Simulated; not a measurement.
# Pd3CsB, PBE0: a self-consistent calculation at fixed positions

Program: an electronic-structure code (development build), plane waves with its own PAW datasets. The cell is a known structure type with other elements put in, then strained and with its atoms displaced. It was generated, and needn't be a real material.

## Input

Lengths are in Å, energies in eV and positions fractional. Keys for the starting density, mixing and convergence are left out.

```yaml
crystal:
  lattice:
    - [4.739586, -0.097248, 0.09132]
    - [-0.097248, 4.523239, -0.02315]
    - [0.09132, -0.02315, 4.537709]
  atoms:
    - { symbol: Pd, position: [0.018457, 0.496862, 0.507077] }
    - { symbol: Pd, position: [0.516752, 0.992959, 0.511692] }
    - { symbol: Pd, position: [0.493631, 0.505223, 0.995674] }
    - { symbol: Cs, position: [0.054874, 0.994072, 0.981025] }
    - { symbol: B, position: [0.53672, 0.486963, 0.506414] }
kpoints:
  mp_grid: { grid: [2, 3, 3], shift: [0, 0, 0] }
magnetization:
  spin_polarized: false
scf:
  occupations: { method: fermi_dirac }
hamiltonian:
  pseudopotentials: { kind: paw }
  xc: pbe0
basis:
  ecutwfc: 420
```

## Result

The hybrid ran on the mesh above. Its free energy and density were then corrected to a 4×4×4 mesh, by adding the change that a PBE run showed between the two meshes.

- Free energy: -26753.9000 eV per cell, -5350.7800 eV per atom (its zero depends on the PAW datasets)
- Valence electrons: 66
- k-points at the start of the run: 10
- Spin: not polarised

Electrons near each atom are the smooth valence density's integral over a sphere (radii in Å: Pd 1.40, Cs 1.40, B 1.15). The spheres may overlap, only waves up to 11 Å⁻¹ are summed, and the values aren't ionic charges.

| Atom | Electrons |
|---|---|
| Pd 1 | 17.19 |
| Pd 2 | 17.23 |
| Pd 3 | 17.22 |
| Cs 4 | 6.75 |
| B 5 | 2.58 |

Long-wave Fourier components of the smooth valence density, as its integral over the cell times exp(-iG·r), in electrons:

| h k l | d, Å | Re | Im |
|---|---|---|---|
| 1 0 0 | 4.734 | -11.8 | -2.13 |
| 0 0 1 | 4.535 | -11.5 | 2.86 |
| 0 1 0 | 4.520 | -11.5 | 0.87 |
| 1 0 1 | 3.341 | -7.71 | -2.29 |
| 1 -1 0 | 3.339 | -7.66 | 2.70 |
| 0 1 -1 | 3.216 | -7.45 | -0.01 |
| 1 0 -1 | 3.213 | -7.89 | -1.42 |
| 1 1 0 | 3.203 | -7.62 | 0.79 |
| 0 1 1 | 3.187 | -7.54 | 0.68 |
| 1 -1 1 | 2.734 | 33.2 | -3.47 |
| 1 -1 -1 | 2.646 | 32.3 | -2.04 |
| 1 1 1 | 2.641 | 32.3 | -2.71 |
| 1 1 -1 | 2.592 | 31.7 | -1.35 |
| 2 0 0 | 2.367 | 29.2 | -4.61 |

This state isn't known to be the ground state.
